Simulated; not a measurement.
# K2Sn2O6, a composed functional: a self-consistent calculation at fixed positions

Program: an electronic-structure code (development build), plane waves with its own PAW datasets. The cell is a known structure type with other elements put in, at an estimated volume. It was generated, and needn't be a real material.

## Input

Lengths are in Å, energies in eV and positions fractional. Keys for the starting density, mixing and convergence are left out.

```yaml
crystal:
  lattice:
    - [0.0, -3.443823, 5.024312]
    - [2.843237, -1.943167, -5.024312]
    - [3.681652, 1.943167, 5.024312]
  atoms:
    - { symbol: K, position: [0.6383, 0.3617, 0.0851] }
    - { symbol: K, position: [0.3617, 0.6383, 0.9149] }
    - { symbol: Sn, position: [0.8488, 0.1512, 0.4536] }
    - { symbol: Sn, position: [0.1512, 0.8488, 0.5464] }
    - { symbol: O, position: [0.04, 0.557, 0.744] }
    - { symbol: O, position: [0.443, 0.227, 0.744] }
    - { symbol: O, position: [0.773, 0.96, 0.744] }
    - { symbol: O, position: [0.96, 0.443, 0.256] }
    - { symbol: O, position: [0.557, 0.773, 0.256] }
    - { symbol: O, position: [0.227, 0.04, 0.256] }
kpoints:
  mp_grid: { grid: [2, 2, 2], shift: [0, 0, 0] }
magnetization:
  spin_polarized: false
scf:
  occupations: { method: fermi_dirac }
hamiltonian:
  pseudopotentials: { kind: paw }
  xc: { preset: r2scan0, exx: 0.143 }
basis:
  ecutwfc: 500
```

## Result

The hybrid ran on the mesh above. Its free energy and density were then corrected to a 4×4×4 mesh, by adding the change that an r2SCAN run showed between the two meshes.

- Free energy: -18562.4112 eV per cell, -1856.2411 eV per atom (its zero depends on the PAW datasets)
- Valence electrons: 82
- k-points at the start of the run: 4
- Spin: not polarised

Electrons near each atom are the smooth valence density's integral over a sphere (radii in Å: K 1.40, Sn 1.40, O 0.95). The spheres may overlap, only waves up to 11 Å⁻¹ are summed, and the values aren't ionic charges.

| Atom | Electrons |
|---|---|
| K 1 | 7.98 |
| K 2 | 7.98 |
| Sn 3 | 11.78 |
| Sn 4 | 11.78 |
| O 5 | 5.46 |
| O 6 | 5.46 |
| O 7 | 5.46 |
| O 8 | 5.46 |
| O 9 | 5.46 |
| O 10 | 5.46 |

Long-wave Fourier components of the smooth valence density, as its integral over the cell times exp(-iG·r), in electrons:

| h k l | d, Å | Re | Im |
|---|---|---|---|
| 0 0 1 | 5.496 | -10.2 | 0.00 |
| 1 -1 1 | 5.024 | 5.44 | 0.00 |
| 0 1 0 | 5.024 | 5.44 | 0.00 |
| 1 0 0 | 5.024 | 5.44 | 0.00 |
| 0 1 -1 | 4.443 | -13.1 | 0.00 |
| 1 0 1 | 4.443 | -13.1 | 0.00 |
| 1 -1 0 | 4.443 | -13.1 | 0.00 |
| 0 1 1 | 3.248 | -20.1 | 0.00 |
| 1 0 -1 | 3.248 | -20.1 | 0.00 |
| 1 -1 2 | 3.248 | -20.1 | 0.00 |
| 1 1 0 | 3.046 | 13.7 | 0.00 |
| 1 -2 1 | 3.046 | 13.7 | 0.00 |
| 2 -1 1 | 3.046 | 13.7 | 0.00 |
| 0 1 -2 | 2.796 | 2.78 | 0.00 |

This state isn't known to be the ground state.
